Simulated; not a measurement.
# Co2Cl4, PBE +U: a self-consistent calculation at fixed positions

Program: an electronic-structure code (development build), plane waves with its own PAW datasets. The cell is a known structure type with other elements put in, at an estimated volume. It was generated, and needn't be a real material.

## Input

Lengths are in Å, energies in eV and positions fractional. Keys for the starting density, mixing and convergence are left out.

```yaml
crystal:
  lattice:
    - [5.89566926, 0.0, 0.0]
    - [0.0, 5.89566926, 0.0]
    - [0.0, 0.0, 3.87552807]
  atoms:
    - { symbol: Co, position: [0.0, 0.0, 0.0], spin: 3.0 }
    - { symbol: Co, position: [0.5, 0.5, 0.5], spin: -3.0 }
    - { symbol: Cl, position: [0.304, 0.304, 0.0] }
    - { symbol: Cl, position: [0.696, 0.696, 0.0] }
    - { symbol: Cl, position: [0.804, 0.196, 0.5] }
    - { symbol: Cl, position: [0.196, 0.804, 0.5] }
kpoints:
  mp_grid: { grid: [3, 3, 5], shift: [0.5, 0.5, 0.5] }
magnetization:
  spin_polarized: true
scf:
  occupations: { method: fermi_dirac }
hamiltonian:
  pseudopotentials: { kind: paw }
  xc: pbe
  hubbard:
    projectors: all-electron-ortho-atomic
    sites: [{ species: Co, l: d, u_eff: 2.62 }]
basis:
  ecutwfc: 420
```

## Result

- Free energy: -14572.1810 eV per cell, -2428.6968 eV per atom (its zero depends on the PAW datasets)
- Energy extrapolated to zero smearing: -14572.1810 eV per cell
- Valence electrons: 62
- k-points at the start of the run: 12
- Spin: collinear
- Total spin moment of the cell: about 0.0 μB

Electrons near each atom are the smooth valence density's integral over a sphere (radii in Å: Co 1.39, Cl 1.28). The spheres may overlap, only waves up to 11 Å⁻¹ are summed, and the values aren't ionic charges. The spin moments are the program's own, from other spheres that don't overlap.

| Atom | Electrons | Spin moment, μB |
|---|---|---|
| Co 1 | 15.85 | 2.63 |
| Co 2 | 15.85 | -2.63 |
| Cl 3 | 6.22 | -0.03 |
| Cl 4 | 6.22 | -0.03 |
| Cl 5 | 6.22 | 0.03 |
| Cl 6 | 6.22 | 0.03 |

Long-wave Fourier components of the smooth valence density, as its integral over the cell times exp(-iG·r), in electrons:

| h k l | d, Å | Re | Im |
|---|---|---|---|
| 1 1 0 | 4.169 | 30.2 | 0.00 |
| 1 -1 0 | 4.169 | 30.2 | 0.00 |
| 0 1 1 | 3.239 | 20.4 | 0.00 |
| 0 1 -1 | 3.239 | 20.4 | 0.00 |
| 1 0 1 | 3.239 | 20.4 | 0.00 |
| 1 0 -1 | 3.239 | 20.4 | 0.00 |
| 0 2 0 | 2.948 | 14.1 | 0.00 |
| 2 0 0 | 2.948 | 14.1 | 0.00 |
| 1 1 1 | 2.838 | -11.4 | 0.00 |
| 1 1 -1 | 2.838 | -11.4 | 0.00 |
| 1 -1 1 | 2.838 | 11.4 | 0.00 |
| 1 -1 -1 | 2.838 | 11.4 | 0.00 |
| 1 2 0 | 2.637 | 6.75 | 0.00 |
| 1 -2 0 | 2.637 | -6.75 | 0.00 |

This state isn't known to be the ground state.
